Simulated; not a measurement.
# Cs2CdCl4, r2SCAN with spin-orbit coupling: a self-consistent calculation at fixed positions

Program: an electronic-structure code (development build), plane waves with its own PAW datasets. The cell is strained, with displaced atoms. It was generated, and needn't be a real material.

## Input

Lengths are in Å, energies in eV and positions fractional. Keys for the starting density, mixing and convergence are left out.

```yaml
crystal:
  lattice:
    - [-0.067003, 5.130542, -0.049677]
    - [5.090311, -0.067003, -0.068958]
    - [2.622302, 2.611479, -8.527187]
  atoms:
    - { symbol: Cs, position: [0.377544, 0.350674, 0.278622] }
    - { symbol: Cs, position: [0.633321, 0.652463, 0.709286] }
    - { symbol: Cd, position: [0.021716, 0.980964, 0.00953] }
    - { symbol: Cl, position: [0.144167, 0.160049, 0.696009] }
    - { symbol: Cl, position: [0.851368, 0.818979, 0.309926] }
    - { symbol: Cl, position: [0.470875, 0.964533, 0.018133] }
    - { symbol: Cl, position: [0.003375, 0.477567, 0.027512] }
kpoints:
  mp_grid: { grid: [4, 4, 2], shift: [0.0, 0.0, 0.5] }
magnetization:
  noncollinear: true
  spin_orbit: true
scf:
  occupations: { method: fermi_dirac, width: 0.0271 }
hamiltonian:
  pseudopotentials: { kind: paw_fr }
  xc: r2scan
basis:
  ecutwfc: 500
```

## Result

- Free energy: -23952.0501 eV per cell, -3421.7214 eV per atom (its zero depends on the PAW datasets)
- Energy extrapolated to zero smearing: -23952.0501 eV per cell
- Valence electrons: 66
- k-points at the start of the run: 16
- Spin: spinor wavefunctions, with every site's spin moment under 0.01 μB

Electrons near each atom are the smooth valence density's integral over a sphere (radii in Å: Cs 1.40, Cd 1.40, Cl 1.28). The spheres may overlap, only waves up to 11 Å⁻¹ are summed, and the values aren't ionic charges.

| Atom | Electrons |
|---|---|
| Cs 1 | 6.70 |
| Cs 2 | 6.68 |
| Cd 3 | 18.73 |
| Cl 4 | 6.22 |
| Cl 5 | 6.25 |
| Cl 6 | 6.33 |
| Cl 7 | 6.30 |

Long-wave Fourier components of the smooth valence density, as its integral over the cell times exp(-iG·r), in electrons:

| h k l | d, Å | Re | Im |
|---|---|---|---|
| 0 0 1 | 8.464 | 23.7 | -3.04 |
| 1 0 1 | 4.935 | 16.0 | -4.77 |
| 0 1 1 | 4.909 | 16.4 | 1.92 |
| 1 0 0 | 4.882 | 15.5 | -3.06 |
| 0 1 0 | 4.837 | 15.2 | 2.82 |
| 0 0 2 | 4.232 | 8.73 | -5.11 |
| 1 0 2 | 3.833 | 13.5 | -4.79 |
| 0 1 2 | 3.830 | 14.3 | 1.19 |
| 1 0 -1 | 3.759 | 13.8 | -2.66 |
| 0 1 -1 | 3.729 | 13.6 | 1.64 |
| 1 -1 0 | 3.661 | 22.8 | -3.58 |
| 1 1 1 | 3.565 | 23.0 | -1.68 |
| 1 -1 -1 | 3.367 | 3.61 | -3.07 |
| 1 -1 1 | 3.353 | -0.93 | -2.26 |

This state isn't known to be the ground state.
